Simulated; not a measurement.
# NbCsP2S7, a composed functional: a self-consistent calculation at fixed positions

Program: an electronic-structure code (development build), plane waves with its own PAW datasets. The cell is a crystal's, with a point defect. It was generated, and needn't be a real material.

## Input

Lengths are in Å, energies in eV and positions fractional. Keys for the starting density, mixing and convergence are left out.

```yaml
crystal:
  lattice:
    - [4.362041, 4.915392, 0.06778]
    - [4.374632, -4.926577, -0.01958]
    - [0.862925, -0.058061, -6.295305]
  atoms:
    - { symbol: Nb, position: [0.477147, 0.504302, 0.019209] }
    - { symbol: Cs, position: [0.105219, 0.884507, 0.542196] }
    - { symbol: P, position: [0.085202, 0.402107, 0.940741] }
    - { symbol: P, position: [0.708849, 0.953785, 0.054336] }
    - { symbol: S, position: [0.84387, 0.405039, 0.784976] }
    - { symbol: S, position: [0.551088, 0.173308, 0.249977] }
    - { symbol: S, position: [0.524738, 0.912695, 0.812844] }
    - { symbol: S, position: [0.156883, 0.518685, 0.149174] }
    - { symbol: S, position: [0.336036, 0.412106, 0.682773] }
    - { symbol: S, position: [0.598023, 0.673523, 0.348843] }
    - { symbol: S, position: [0.94762, 0.039057, 0.018041] }
kpoints:
  mp_grid: { grid: [3, 3, 3], shift: [0.5, 0.5, 0.5] }
magnetization:
  spin_polarized: false
scf:
  occupations: { method: fermi_dirac }
  lower_state_search: "off"
hamiltonian:
  pseudopotentials: { kind: paw }
  xc: { exchange: b88, correlation: pbe }
basis:
  ecutwfc: 420
```

## Result

- Free energy: -18114.1922 eV per cell, -1646.7447 eV per atom (its zero depends on the PAW datasets)
- Energy extrapolated to zero smearing: -18114.1004 eV per cell
- Valence electrons: 74
- k-points at the start of the run: 14
- Spin: not polarised

Electrons near each atom are the smooth valence density's integral over a sphere (radii in Å: Nb 1.40, Cs 1.40, P 1.39, S 1.32). The spheres may overlap, only waves up to 11 Å⁻¹ are summed, and the values aren't ionic charges.

| Atom | Electrons |
|---|---|
| Nb 1 | 11.31 |
| Cs 2 | 6.70 |
| P 3 | 6.21 |
| P 4 | 6.04 |
| S 5 | 5.54 |
| S 6 | 5.25 |
| S 7 | 5.40 |
| S 8 | 6.15 |
| S 9 | 5.30 |
| S 10 | 5.16 |
| S 11 | 6.15 |

Long-wave Fourier components of the smooth valence density, as its integral over the cell times exp(-iG·r), in electrons:

| h k l | d, Å | Re | Im |
|---|---|---|---|
| 0 1 0 | 6.503 | -9.51 | 0.23 |
| 1 0 0 | 6.502 | -9.38 | -1.26 |
| 0 0 1 | 6.299 | 17.4 | 0.97 |
| 1 -1 0 | 4.920 | 7.48 | 10.3 |
| 0 1 1 | 4.795 | -6.22 | -6.56 |
| 1 0 1 | 4.732 | -2.26 | 8.25 |
| 1 0 -1 | 4.341 | -6.49 | -1.10 |
| 1 1 0 | 4.331 | 6.82 | 6.03 |
| 0 1 -1 | 4.295 | -9.45 | -4.88 |
| 1 -1 -1 | 3.912 | 3.13 | 15.8 |
| 1 -1 1 | 3.844 | 3.40 | 10.2 |
| 1 1 1 | 3.808 | 7.65 | 2.45 |
| 1 1 -1 | 3.370 | -2.38 | 5.14 |
| 0 2 0 | 3.251 | 16.0 | 7.12 |

This state isn't known to be the ground state.
